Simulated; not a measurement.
# NaLi4Sn4Mg, PBEsol: a self-consistent calculation at fixed positions

Program: an electronic-structure code (development build), plane waves with its own PAW datasets. The cell is a crystal's, with a point defect. It was generated, and needn't be a real material.

## Input

Lengths are in Å, energies in eV and positions fractional. Keys for the starting density, mixing and convergence are left out.

```yaml
crystal:
  lattice:
    - [4.760931, 0.074696, 0.000491]
    - [-2.315777, 4.114267, -0.047821]
    - [-2.357799, 1.223201, 10.735878]
  atoms:
    - { symbol: Na, position: [0.557608, 0.509691, 0.549176] }
    - { symbol: Li, position: [0.535064, 0.390125, 0.757336] }
    - { symbol: Li, position: [0.916352, 0.015625, 0.822756] }
    - { symbol: Sn, position: [0.778593, 0.250109, 0.290631] }
    - { symbol: Sn, position: [0.674401, 0.283488, 0.031923] }
    - { symbol: Li, position: [0.83483, 0.144557, 0.570315] }
    - { symbol: Sn, position: [0.242237, 0.778931, 0.661809] }
    - { symbol: Mg, position: [0.091827, 0.931171, 0.167738] }
    - { symbol: Sn, position: [0.308229, 0.679352, 0.91538] }
    - { symbol: Li, position: [0.188603, 0.842027, 0.412096] }
kpoints:
  mp_grid: { grid: [4, 4, 2], shift: [0.5, 0.5, 0.5] }
magnetization:
  spin_polarized: false
scf:
  occupations: { method: gaussian, width: 0.0107 }
  lower_state_search: "off"
hamiltonian:
  pseudopotentials: { kind: paw }
  xc: pbesol
basis:
  ecutwfc: 420
```

## Result

- Free energy: -27999.9424 eV per cell, -2799.9942 eV per atom (its zero depends on the PAW datasets)
- Energy extrapolated to zero smearing: -27999.9421 eV per cell
- Valence electrons: 87
- k-points at the start of the run: 16
- Spin: not polarised

Electrons near each atom are the smooth valence density's integral over a sphere (radii in Å: Na 1.40, Li 1.40, Sn 1.40, Mg 1.40). The spheres may overlap, only waves up to 11 Å⁻¹ are summed, and the values aren't ionic charges.

| Atom | Electrons |
|---|---|
| Na 1 | 8.45 |
| Li 2 | 2.77 |
| Li 3 | 2.62 |
| Sn 4 | 12.27 |
| Sn 5 | 12.31 |
| Li 6 | 2.70 |
| Sn 7 | 12.46 |
| Mg 8 | 8.85 |
| Sn 9 | 12.32 |
| Li 10 | 2.70 |

Long-wave Fourier components of the smooth valence density, as its integral over the cell times exp(-iG·r), in electrons:

| h k l | d, Å | Re | Im |
|---|---|---|---|
| 0 0 1 | 10.750 | 6.99 | 1.88 |
| 0 0 2 | 5.375 | 1.61 | -8.76 |
| 1 0 0 | 4.145 | -4.57 | -1.02 |
| 0 1 0 | 4.127 | -1.79 | 1.46 |
| 1 0 -1 | 4.062 | -16.5 | 9.94 |
| 1 -1 -1 | 4.036 | -0.30 | -1.14 |
| 0 1 1 | 3.996 | -16.3 | -11.9 |
| 1 -1 0 | 3.961 | -22.0 | -8.66 |
| 0 1 -1 | 3.724 | 20.4 | 4.97 |
| 1 0 1 | 3.698 | 16.7 | -10.8 |
| 1 -1 -2 | 3.619 | 18.1 | 5.78 |
| 0 0 3 | 3.583 | 9.22 | 15.2 |
| 1 0 -2 | 3.529 | -11.9 | 4.31 |
| 1 -1 1 | 3.463 | -14.6 | 0.54 |

This state isn't known to be the ground state.
